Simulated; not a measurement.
# Ba2Si2Zn2, PBE: a self-consistent calculation at fixed positions

Program: an electronic-structure code (development build), plane waves with its own PAW datasets. The cell is strained, with displaced atoms. It was generated, and needn't be a real material.

## Input

Lengths are in Å, energies in eV and positions fractional. Keys for the starting density, mixing and convergence are left out.

```yaml
crystal:
  lattice:
    - [2.186538, 3.899958, 0.018693]
    - [-2.142999, 3.874821, 0.013152]
    - [0.012231, 0.040581, 9.509337]
  atoms:
    - { symbol: Ba, position: [0.965331, 0.008963, 0.988113] }
    - { symbol: Ba, position: [0.072305, 0.981614, 0.48861] }
    - { symbol: Si, position: [0.338383, 0.344441, 0.252737] }
    - { symbol: Si, position: [0.660082, 0.6966, 0.763281] }
    - { symbol: Zn, position: [0.341165, 0.319977, 0.752247] }
    - { symbol: Zn, position: [0.638861, 0.682441, 0.242428] }
kpoints:
  mp_grid: { grid: [5, 5, 2], shift: [0.5, 0.5, 0.5] }
magnetization:
  spin_polarized: false
scf:
  occupations: { method: gaussian, width: 0.0879 }
  lower_state_search: "off"
hamiltonian:
  pseudopotentials: { kind: paw }
  xc: pbe
basis:
  ecutwfc: 420
```

## Result

- Free energy: -19810.7874 eV per cell, -3301.7979 eV per atom (its zero depends on the PAW datasets)
- Energy extrapolated to zero smearing: -19810.7838 eV per cell
- Valence electrons: 52
- k-points at the start of the run: 25
- Spin: not polarised

Electrons near each atom are the smooth valence density's integral over a sphere (radii in Å: Ba 1.40, Si 1.40, Zn 1.40). The spheres may overlap, only waves up to 11 Å⁻¹ are summed, and the values aren't ionic charges.

| Atom | Electrons |
|---|---|
| Ba 1 | 7.39 |
| Ba 2 | 7.40 |
| Si 3 | 3.24 |
| Si 4 | 3.25 |
| Zn 5 | 11.34 |
| Zn 6 | 11.31 |

Long-wave Fourier components of the smooth valence density, as the integral over the cell of the density times exp(-iG·r), in electrons:

| h k l | d, Å | Re | Im |
|---|---|---|---|
| 0 0 1 | 9.509 | 0.96 | 0.04 |
| 0 0 2 | 4.755 | -13.2 | 1.67 |
| 1 1 0 | 3.887 | -1.50 | -1.11 |
| 1 0 0 | 3.801 | -4.03 | -1.81 |
| 0 1 0 | 3.764 | 0.14 | 0.58 |
| 1 1 1 | 3.609 | -13.5 | 0.56 |
| 1 1 -1 | 3.588 | 13.2 | 3.02 |
| 1 0 1 | 3.537 | 11.6 | 4.24 |
| 1 0 -1 | 3.522 | -11.7 | 2.33 |
| 0 1 1 | 3.502 | 13.4 | -0.02 |
| 0 1 -1 | 3.498 | -13.9 | -0.58 |
| 0 0 3 | 3.170 | -1.82 | -0.03 |
| 1 1 2 | 3.022 | 15.1 | 0.70 |
| 1 1 -2 | 2.997 | 16.5 | -1.32 |

This state isn't known to be the ground state.
